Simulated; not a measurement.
# NaTlO3, PBEsol with spin-orbit coupling: a self-consistent calculation at fixed positions

Program: an electronic-structure code (development build), plane waves with its own PAW datasets. The cell is a known structure type with other elements put in, at an estimated volume. It was generated, and needn't be a real material.

## Input

Lengths are in Å, energies in eV and positions fractional. Keys for the starting density, mixing and convergence are left out.

```yaml
crystal:
  lattice:
    - [2.750628, 3.047217, 0.0]
    - [2.750628, -3.047217, 0.0]
    - [0.0, 0.0, -3.874798]
  atoms:
    - { symbol: Na, position: [0.0, 0.0, 0.0] }
    - { symbol: Tl, position: [0.5, 0.5, 0.5] }
    - { symbol: O, position: [0.0, 0.0, 0.5] }
    - { symbol: O, position: [0.5, 0.0, 0.0] }
    - { symbol: O, position: [0.0, 0.5, 0.0] }
kpoints:
  mp_grid: { grid: [5, 5, 5], shift: [0.5, 0.5, 0.5] }
magnetization:
  noncollinear: true
  spin_orbit: true
scf:
  occupations: { method: gaussian, width: 0.2456 }
hamiltonian:
  pseudopotentials: { kind: paw_fr }
  xc: pbesol
basis:
  ecutwfc: 420
```

## Result

- Free energy: -14479.1803 eV per cell, -2895.8361 eV per atom (its zero depends on the PAW datasets)
- Energy extrapolated to zero smearing: -14479.0426 eV per cell
- Valence electrons: 40
- k-points at the start of the run: 27
- Spin: spinor wavefunctions, with every site's spin moment under 0.01 μB

Electrons near each atom are the smooth valence density's integral over a sphere (radii in Å: Na 1.40, Tl 1.40, O 0.95). The spheres may overlap, only waves up to 11 Å⁻¹ are summed, and the values aren't ionic charges.

| Atom | Electrons |
|---|---|
| Na 1 | 9.71 |
| Tl 2 | 10.90 |
| O 3 | 5.35 |
| O 4 | 5.32 |
| O 5 | 5.32 |

Long-wave Fourier components of the smooth valence density, as its integral over the cell times exp(-iG·r), in electrons:

| h k l | d, Å | Re | Im |
|---|---|---|---|
| 0 1 0 | 4.084 | 3.78 | 0.00 |
| 1 0 0 | 4.084 | 3.78 | 0.00 |
| 0 0 1 | 3.875 | 3.86 | 0.00 |
| 1 -1 0 | 3.047 | 9.32 | 0.00 |
| 0 1 1 | 2.811 | 8.72 | 0.00 |
| 0 1 -1 | 2.811 | 8.72 | 0.00 |
| 1 0 1 | 2.811 | 8.72 | 0.00 |
| 1 0 -1 | 2.811 | 8.72 | 0.00 |
| 1 1 0 | 2.751 | 8.53 | 0.00 |
| 1 -1 1 | 2.395 | -10.0 | 0.00 |
| 1 -1 -1 | 2.395 | -10.0 | 0.00 |
| 1 1 1 | 2.243 | -9.08 | 0.00 |
| 1 1 -1 | 2.243 | -9.08 | 0.00 |
| 0 2 0 | 2.042 | 18.4 | 0.00 |

A later search on this cell and these settings reached a state 107 meV per atom lower, so the state above isn't the ground state.
